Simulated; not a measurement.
# K2Cu2Se8Ho4, a composed functional: a self-consistent calculation at fixed positions

Program: an electronic-structure code (development build), plane waves with its own PAW datasets. The cell is a known structure type with other elements put in, then strained and with its atoms displaced. It was generated, and needn't be a real material.

## Input

Lengths are in Å, energies in eV and positions fractional. Keys for the starting density, mixing and convergence are left out.

```yaml
crystal:
  lattice:
    - [4.138602, 0.015383, 0.006378]
    - [2.043258, -7.017899, -0.018861]
    - [-0.022107, -0.045144, -14.384082]
  atoms:
    - { symbol: K, position: [0.170622, 0.789126, 0.740237] }
    - { symbol: K, position: [0.883064, 0.205586, 0.227108] }
    - { symbol: Cu, position: [0.848305, 0.318876, 0.754869] }
    - { symbol: Cu, position: [0.176226, 0.730019, 0.255152] }
    - { symbol: Se, position: [0.291799, 0.490847, 0.382333] }
    - { symbol: Se, position: [0.706906, 0.588623, 0.891707] }
    - { symbol: Se, position: [0.751716, 0.575352, 0.621403] }
    - { symbol: Se, position: [0.2226, 0.464574, 0.091444] }
    - { symbol: Ho, position: [0.35715, 0.232912, 0.917879] }
    - { symbol: Ho, position: [0.625199, 0.742315, 0.435851] }
    - { symbol: Ho, position: [0.537754, 0.729601, 0.054215] }
    - { symbol: Ho, position: [0.324617, 0.286414, 0.573353] }
    - { symbol: Se, position: [0.414892, 0.1261, 0.735355] }
    - { symbol: Se, position: [0.525803, 0.888321, 0.230262] }
    - { symbol: Se, position: [0.968835, 0.018799, 0.008297] }
    - { symbol: Se, position: [0.052945, 0.997472, 0.510013] }
kpoints:
  mp_grid: { grid: [5, 3, 2], shift: [0.5, 0.5, 0.5] }
magnetization:
  spin_polarized: false
scf:
  occupations: { method: fermi_dirac }
  lower_state_search: "off"
hamiltonian:
  pseudopotentials: { kind: paw }
  xc: { exchange: { b88: 0.6, slater: 0.4 }, correlation: lyp }
basis:
  ecutwfc: 420
```

## Result

- Free energy: -104474.1186 eV per cell, -6529.6324 eV per atom (its zero depends on the PAW datasets)
- Energy extrapolated to zero smearing: -104472.7115 eV per cell
- Valence electrons: 268
- k-points at the start of the run: 15
- Spin: not polarised

Electrons near each atom are the smooth valence density's integral over a sphere (radii in Å: K 1.40, Cu 1.40, Se 1.40, Ho 1.40). The spheres may overlap, only waves up to 11 Å⁻¹ are summed, and the values aren't ionic charges.

| Atom | Electrons |
|---|---|
| K 1 | 7.90 |
| K 2 | 7.85 |
| Cu 3 | 18.44 |
| Cu 4 | 18.69 |
| Se 5 | 15.08 |
| Se 6 | 15.03 |
| Se 7 | 15.08 |
| Se 8 | 15.03 |
| Ho 9 | 18.88 |
| Ho 10 | 18.90 |
| Ho 11 | 19.03 |
| Ho 12 | 18.94 |
| Se 13 | 15.24 |
| Se 14 | 15.30 |
| Se 15 | 15.07 |
| Se 16 | 15.03 |

Long-wave Fourier components of the smooth valence density, as its integral over the cell times exp(-iG·r), in electrons:

| h k l | d, Å | Re | Im |
|---|---|---|---|
| 0 0 1 | 14.384 | 3.56 | 6.24 |
| 0 0 2 | 7.192 | 9.74 | -6.93 |
| 0 1 0 | 7.025 | -15.1 | 10.0 |
| 0 1 1 | 6.328 | 60.3 | -7.95 |
| 0 1 -1 | 6.297 | -54.2 | 2.24 |
| 0 1 2 | 5.041 | -4.32 | 0.79 |
| 0 1 -2 | 5.010 | 3.98 | 8.66 |
| 0 0 3 | 4.795 | 6.35 | 0.83 |
| 1 0 0 | 3.978 | -22.8 | -20.3 |
| 0 1 3 | 3.972 | 0.03 | 15.8 |
| 1 1 0 | 3.962 | -15.3 | -21.2 |
| 0 1 -3 | 3.949 | -19.1 | -5.31 |
| 1 0 -1 | 3.839 | 18.1 | 0.53 |
| 1 0 1 | 3.829 | -26.9 | 5.92 |

This state isn't known to be the ground state.
